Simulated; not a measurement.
# Rb2F6Co2, PBEsol +U: a self-consistent calculation at fixed positions

Program: an electronic-structure code (development build), plane waves with its own PAW datasets. The cell is a known structure type with other elements put in, at an estimated volume. It was generated, and needn't be a real material.

## Input

Lengths are in Å, energies in eV and positions fractional. Keys for the starting density, mixing and convergence are left out.

```yaml
crystal:
  lattice:
    - [4.147611, 0.0, 0.0]
    - [0.0, 4.147611, 0.0]
    - [0.0, 0.0, 8.295222]
  atoms:
    - { symbol: Rb, position: [0.0, 0.0, 0.0] }
    - { symbol: Rb, position: [0.0, 0.0, 0.5] }
    - { symbol: F, position: [0.5, 0.5, 0.0] }
    - { symbol: F, position: [0.5, 0.5, 0.5] }
    - { symbol: F, position: [0.0, 0.5, 0.25] }
    - { symbol: F, position: [0.0, 0.5, 0.75] }
    - { symbol: F, position: [0.5, 0.0, 0.25] }
    - { symbol: F, position: [0.5, 0.0, 0.75] }
    - { symbol: Co, position: [0.5, 0.5, 0.25], spin: 3.0 }
    - { symbol: Co, position: [0.5, 0.5, 0.75], spin: 3.0 }
kpoints:
  mp_grid: { grid: [4, 4, 2], shift: [0.0, 0.0, 0.0] }
magnetization:
  spin_polarized: true
scf:
  occupations: { method: fermi_dirac }
  lower_state_search: full
hamiltonian:
  pseudopotentials: { kind: paw }
  xc: pbesol
  hubbard:
    projectors: all-electron-ortho-atomic
    sites:
      - { species: Co, l: d, u_eff: 6.38 }
      - { species: F, l: p, u_eff: 0.0 }
    v: [{ species: [Co, F], l: [d, p], v: 0.96, r_cut: 2.489 }]
basis:
  ecutwfc: 420
```

## Result

- Free energy: -21425.7751 eV per cell, -2142.5775 eV per atom (its zero depends on the PAW datasets)
- Energy extrapolated to zero smearing: -21425.7751 eV per cell
- Valence electrons: 94
- k-points at the start of the run: 20 (the crystal's symmetry wasn't imposed)
- Spin: collinear
- Total spin moment of the cell: about 0.0 μB

Electrons near each atom are the smooth valence density's integral over a sphere (radii in Å: Rb 1.40, F 0.96, Co 1.39). The spheres may overlap, only waves up to 11 Å⁻¹ are summed, and the values aren't ionic charges. The spin moments are the program's own, from other spheres that don't overlap.

| Atom | Electrons | Spin moment, μB |
|---|---|---|
| Rb 1 | 7.49 | 0.00 |
| Rb 2 | 7.49 | 0.00 |
| F 3 | 6.70 | 0.00 |
| F 4 | 6.70 | 0.00 |
| F 5 | 6.70 | -0.05 |
| F 6 | 6.70 | 0.05 |
| F 7 | 6.70 | -0.05 |
| F 8 | 6.70 | 0.05 |
| Co 9 | 16.23 | -2.64 |
| Co 10 | 16.23 | 2.64 |

Long-wave Fourier components of the smooth valence density, as its integral over the cell times exp(-iG·r), in electrons:

| h k l | d, Å | Re | Im |
|---|---|---|---|
| 0 0 2 | 4.148 | -28.9 | 0.00 |
| 0 1 0 | 4.148 | -28.9 | 0.00 |
| 1 0 0 | 4.148 | -28.9 | 0.00 |
| 1 0 1 | 3.710 | 0.00 | 0.03 |
| 1 0 -1 | 3.710 | 0.00 | 0.03 |
| 0 1 2 | 2.933 | 21.6 | 0.00 |
| 0 1 -2 | 2.933 | 21.8 | 0.00 |
| 1 0 2 | 2.933 | 21.7 | 0.00 |
| 1 0 -2 | 2.933 | 21.7 | 0.00 |
| 1 1 0 | 2.933 | 21.7 | 0.00 |
| 1 -1 0 | 2.933 | 21.7 | 0.00 |
| 1 1 1 | 2.765 | 0.00 | 0.04 |
| 1 1 -1 | 2.765 | 0.00 | -0.06 |
| 1 -1 1 | 2.765 | 0.00 | -0.06 |

This state isn't known to be the ground state.
